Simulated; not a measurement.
# Ti4Sn2, r2SCAN: a self-consistent calculation at fixed positions

Program: an electronic-structure code (development build), plane waves with its own PAW datasets. The cell matches entry 1527932 of the Crystallography Open Database, at 0.971 times its volume per atom.

## Input

Lengths are in Å, energies in eV and positions fractional. Keys for the starting density, mixing and convergence are left out.

```yaml
crystal:
  lattice:
    - [4.607981, 0.0, 0.0]
    - [-2.303991, 3.990632, 0.0]
    - [0.0, 0.0, 5.644851]
  atoms:
    - { symbol: Ti, position: [0.3333, 0.6667, 0.75] }
    - { symbol: Ti, position: [0.6666, 0.3333, 0.25] }
    - { symbol: Sn, position: [0.3333, 0.6667, 0.25] }
    - { symbol: Sn, position: [0.6666, 0.3333, 0.75] }
    - { symbol: Ti, position: [0.0, 0.0, 0.0] }
    - { symbol: Ti, position: [0.0, 0.0, 0.5] }
kpoints:
  mp_grid: { grid: [5, 5, 3], shift: [0.0, 0.0, 0.0] }
magnetization:
  spin_polarized: false
scf:
  occupations: { method: fermi_dirac }
  lower_state_search: "off"
hamiltonian:
  pseudopotentials: { kind: paw }
  xc: r2scan
basis:
  ecutwfc: 500
```

## Result

- Free energy: -22096.9202 eV per cell, -3682.8200 eV per atom (its zero depends on the PAW datasets)
- Energy extrapolated to zero smearing: -22096.8625 eV per cell
- Valence electrons: 76
- k-points at the start of the run: 18
- Spin: not polarised

Electrons near each atom are the smooth valence density's integral over a sphere (radii in Å: Ti 1.40, Sn 1.40). The spheres may overlap, only waves up to 11 Å⁻¹ are summed, and the values aren't ionic charges.

| Atom | Electrons |
|---|---|
| Ti 1 | 11.05 |
| Ti 2 | 11.05 |
| Sn 3 | 12.65 |
| Sn 4 | 12.65 |
| Ti 5 | 10.91 |
| Ti 6 | 10.91 |

Long-wave Fourier components of the smooth valence density, as its integral over the cell times exp(-iG·r), in electrons:

| h k l | d, Å | Re | Im |
|---|---|---|---|
| 0 1 0 | 3.991 | -1.17 | 0.00 |
| 1 0 0 | 3.991 | -1.18 | -0.01 |
| 1 -1 0 | 3.991 | -1.18 | -0.01 |
| 0 1 1 | 3.259 | 1.71 | 0.00 |
| 0 1 -1 | 3.259 | -1.71 | 0.00 |
| 1 0 1 | 3.259 | -1.71 | 0.00 |
| 1 0 -1 | 3.259 | 1.71 | 0.00 |
| 1 -1 1 | 3.259 | 1.71 | 0.00 |
| 1 -1 -1 | 3.259 | -1.71 | 0.00 |
| 0 0 2 | 2.822 | -15.8 | 0.00 |
| 0 1 2 | 2.304 | 23.2 | 0.00 |
| 0 1 -2 | 2.304 | 23.2 | 0.00 |
| 1 0 2 | 2.304 | 23.2 | 0.00 |
| 1 0 -2 | 2.304 | 23.2 | 0.00 |

This state isn't known to be the ground state.
